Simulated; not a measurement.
# Cl4Mg2, PBE: a self-consistent calculation at fixed positions

Program: an electronic-structure code (development build), plane waves with its own PAW datasets. The cell is disordered. It was generated, and needn't be a real material.

## Input

Lengths are in Å, energies in eV and positions fractional. Keys for the starting density, mixing and convergence are left out.

```yaml
crystal:
  lattice:
    - [5.130508, -0.716459, -0.028062]
    - [0.002861, 5.345237, 0.820702]
    - [1.346171, -0.960238, 5.209604]
  atoms:
    - { symbol: Cl, position: [0.997951, 0.058804, 0.958428] }
    - { symbol: Cl, position: [0.124791, 0.036963, 0.409959] }
    - { symbol: Cl, position: [0.513002, 0.747202, 0.206247] }
    - { symbol: Cl, position: [0.628044, 0.296395, 0.27787] }
    - { symbol: Mg, position: [0.548129, 0.946254, 0.705911] }
    - { symbol: Mg, position: [0.978443, 0.54985, 0.719858] }
kpoints:
  mp_grid: { grid: [4, 4, 4], shift: [0.0, 0.0, 0.0] }
magnetization:
  spin_polarized: false
scf:
  occupations: { method: fermi_dirac }
  lower_state_search: "off"
hamiltonian:
  pseudopotentials: { kind: paw }
  xc: pbe
basis:
  ecutwfc: 420
```

## Result

- Free energy: -8167.1463 eV per cell, -1361.1910 eV per atom (its zero depends on the PAW datasets)
- Energy extrapolated to zero smearing: -8167.0981 eV per cell
- Valence electrons: 48
- k-points at the start of the run: 36
- Spin: not polarised

Electrons near each atom are the smooth valence density's integral over a sphere (radii in Å: Cl 1.28, Mg 1.40). The spheres may overlap, only waves up to 11 Å⁻¹ are summed, and the values aren't ionic charges.

| Atom | Electrons |
|---|---|
| Cl 1 | 6.15 |
| Cl 2 | 6.16 |
| Cl 3 | 6.15 |
| Cl 4 | 6.15 |
| Mg 5 | 8.52 |
| Mg 6 | 8.47 |

Long-wave Fourier components of the smooth valence density, as its integral over the cell times exp(-iG·r), in electrons:

| h k l | d, Å | Re | Im |
|---|---|---|---|
| 0 1 0 | 5.357 | 9.12 | 2.30 |
| 0 0 1 | 5.273 | -2.72 | 3.65 |
| 1 0 0 | 4.953 | 0.45 | 4.18 |
| 1 0 1 | 4.200 | 0.37 | 9.65 |
| 1 -1 0 | 3.907 | -6.48 | 1.12 |
| 0 1 1 | 3.772 | -4.89 | 0.28 |
| 0 1 -1 | 3.744 | 4.64 | 0.17 |
| 1 -1 1 | 3.493 | 1.84 | -6.81 |
| 1 1 0 | 3.415 | -5.08 | -6.15 |
| 1 0 -1 | 3.215 | 2.71 | -5.21 |
| 1 1 1 | 3.145 | 0.05 | -17.0 |
| 1 -1 -1 | 2.875 | 5.53 | 14.2 |
| 0 2 0 | 2.678 | 9.93 | -1.35 |
| 1 1 -1 | 2.651 | 7.12 | 15.1 |

This state isn't known to be the ground state.
